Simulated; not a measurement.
# Hg4Y2, a composed functional: a self-consistent calculation at fixed positions

Program: an electronic-structure code (development build), plane waves with its own PAW datasets. The cell is a known structure type with other elements put in, then strained and with its atoms displaced. It was generated, and needn't be a real material.

## Input

Lengths are in Å, energies in eV and positions fractional. Keys for the starting density, mixing and convergence are left out.

```yaml
crystal:
  lattice:
    - [2.43995, 4.120611, -0.039896]
    - [-2.438315, 4.119667, -0.030152]
    - [-0.015141, -0.062845, 7.541149]
  atoms:
    - { symbol: Hg, position: [0.306742, 0.358919, 0.043529] }
    - { symbol: Hg, position: [0.660995, 0.69591, 0.528905] }
    - { symbol: Hg, position: [0.331761, 0.333178, 0.458731] }
    - { symbol: Hg, position: [0.653728, 0.683627, 0.962061] }
    - { symbol: "Y", position: [0.023444, 0.998848, 0.239912] }
    - { symbol: "Y", position: [0.043699, 0.998092, 0.742232] }
kpoints:
  mp_grid: { grid: [4, 4, 3], shift: [0.0, 0.0, 0.5] }
magnetization:
  spin_polarized: false
scf:
  occupations: { method: fermi_dirac, width: 0.0204 }
  lower_state_search: "off"
hamiltonian:
  pseudopotentials: { kind: paw }
  xc: { exchange: r2scan, correlation: pbesol }
basis:
  ecutwfc: 500
```

## Result

- Free energy: -63103.6052 eV per cell, -10517.2675 eV per atom (its zero depends on the PAW datasets)
- Energy extrapolated to zero smearing: -63103.5979 eV per cell
- Valence electrons: 102
- k-points at the start of the run: 26
- Spin: not polarised

Electrons near each atom are the smooth valence density's integral over a sphere (radii in Å: Hg 1.40, Y 1.40). The spheres may overlap, only waves up to 11 Å⁻¹ are summed, and the values aren't ionic charges.

| Atom | Electrons |
|---|---|
| Hg 1 | 18.74 |
| Hg 2 | 18.72 |
| Hg 3 | 18.73 |
| Hg 4 | 18.71 |
| Y 5 | 8.73 |
| Y 6 | 8.71 |

Long-wave Fourier components of the smooth valence density, as its integral over the cell times exp(-iG·r), in electrons:

| h k l | d, Å | Re | Im |
|---|---|---|---|
| 0 0 1 | 7.540 | -0.14 | -2.02 |
| 1 0 0 | 4.198 | -16.4 | -5.16 |
| 0 1 0 | 4.197 | -15.0 | 3.51 |
| 1 1 0 | 4.120 | -19.7 | -1.47 |
| 0 0 2 | 3.770 | 39.3 | -0.30 |
| 1 0 -1 | 3.687 | 12.9 | -1.02 |
| 0 1 -1 | 3.675 | 9.22 | -1.32 |
| 0 1 1 | 3.659 | -14.6 | 2.84 |
| 1 0 1 | 3.650 | -9.48 | -1.70 |
| 1 1 -1 | 3.641 | -10.6 | -1.16 |
| 1 1 1 | 3.590 | 13.8 | -0.54 |
| 1 0 -2 | 2.822 | -27.9 | 4.22 |
| 0 1 -2 | 2.812 | -28.2 | 4.11 |
| 1 1 -2 | 2.805 | -33.3 | 2.95 |

This state isn't known to be the ground state.
